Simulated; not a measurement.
# Cl6Gd4, PBE: a self-consistent calculation at fixed positions

Program: an electronic-structure code (development build), plane waves with its own PAW datasets. The cell is strained, with displaced atoms. It was generated, and needn't be a real material.

## Input

Lengths are in Å, energies in eV and positions fractional. Keys for the starting density, mixing and convergence are left out.

```yaml
crystal:
  lattice:
    - [0.005904, 3.983628, 0.019936]
    - [7.846551, -1.980271, 0.015143]
    - [-3.010899, 1.94129, -9.222271]
  atoms:
    - { symbol: Cl, position: [0.64931, 0.76644, 0.457503] }
    - { symbol: Cl, position: [0.301256, 0.17811, 0.50193] }
    - { symbol: Cl, position: [0.762292, 0.665127, 0.124218] }
    - { symbol: Cl, position: [0.248036, 0.332816, 0.87592] }
    - { symbol: Gd, position: [0.432372, 0.798505, 0.966422] }
    - { symbol: Gd, position: [0.526361, 0.210903, 0.040842] }
    - { symbol: Cl, position: [0.951789, 0.633636, 0.733327] }
    - { symbol: Cl, position: [0.027586, 0.375677, 0.277148] }
    - { symbol: Gd, position: [0.113499, 0.992087, 0.700595] }
    - { symbol: Gd, position: [0.901321, 0.032545, 0.289468] }
kpoints:
  mp_grid: { grid: [5, 3, 2], shift: [0.0, 0.0, 0.0] }
magnetization:
  spin_polarized: false
scf:
  occupations: { method: fermi_dirac }
  lower_state_search: "off"
hamiltonian:
  pseudopotentials: { kind: paw }
  xc: pbe
basis:
  ecutwfc: 420
```

## Result

- Free energy: -43795.5983 eV per cell, -4379.5598 eV per atom (its zero depends on the PAW datasets)
- Energy extrapolated to zero smearing: -43793.8623 eV per cell
- Valence electrons: 114
- k-points at the start of the run: 16
- Spin: not polarised

Electrons near each atom are the smooth valence density's integral over a sphere (radii in Å: Cl 1.28, Gd 1.40). The spheres may overlap, only waves up to 11 Å⁻¹ are summed, and the values aren't ionic charges.

| Atom | Electrons |
|---|---|
| Cl 1 | 6.17 |
| Cl 2 | 6.26 |
| Cl 3 | 6.23 |
| Cl 4 | 6.26 |
| Gd 5 | 15.80 |
| Gd 6 | 15.83 |
| Cl 7 | 6.19 |
| Cl 8 | 6.20 |
| Gd 9 | 15.77 |
| Gd 10 | 15.82 |

Long-wave Fourier components of the smooth valence density, as its integral over the cell times exp(-iG·r), in electrons:

| h k l | d, Å | Re | Im |
|---|---|---|---|
| 0 0 1 | 9.222 | 17.9 | -2.64 |
| 0 1 0 | 7.454 | 29.0 | -1.82 |
| 0 1 -1 | 6.961 | 4.06 | 0.08 |
| 0 1 1 | 5.072 | -15.3 | 0.30 |
| 0 1 -2 | 4.623 | -4.66 | 3.51 |
| 0 0 2 | 4.611 | 1.22 | 0.68 |
| 0 2 -1 | 3.907 | -18.0 | 2.51 |
| 1 0 0 | 3.837 | 1.17 | -4.10 |
| 1 -1 1 | 3.822 | -0.70 | -1.93 |
| 0 2 0 | 3.727 | -9.23 | -5.15 |
| 1 -1 0 | 3.715 | 13.9 | -2.43 |
| 1 0 1 | 3.701 | -3.47 | -1.29 |
| 0 2 -2 | 3.480 | -29.9 | 4.70 |
| 0 1 2 | 3.466 | -8.12 | 0.08 |

This state isn't known to be the ground state.
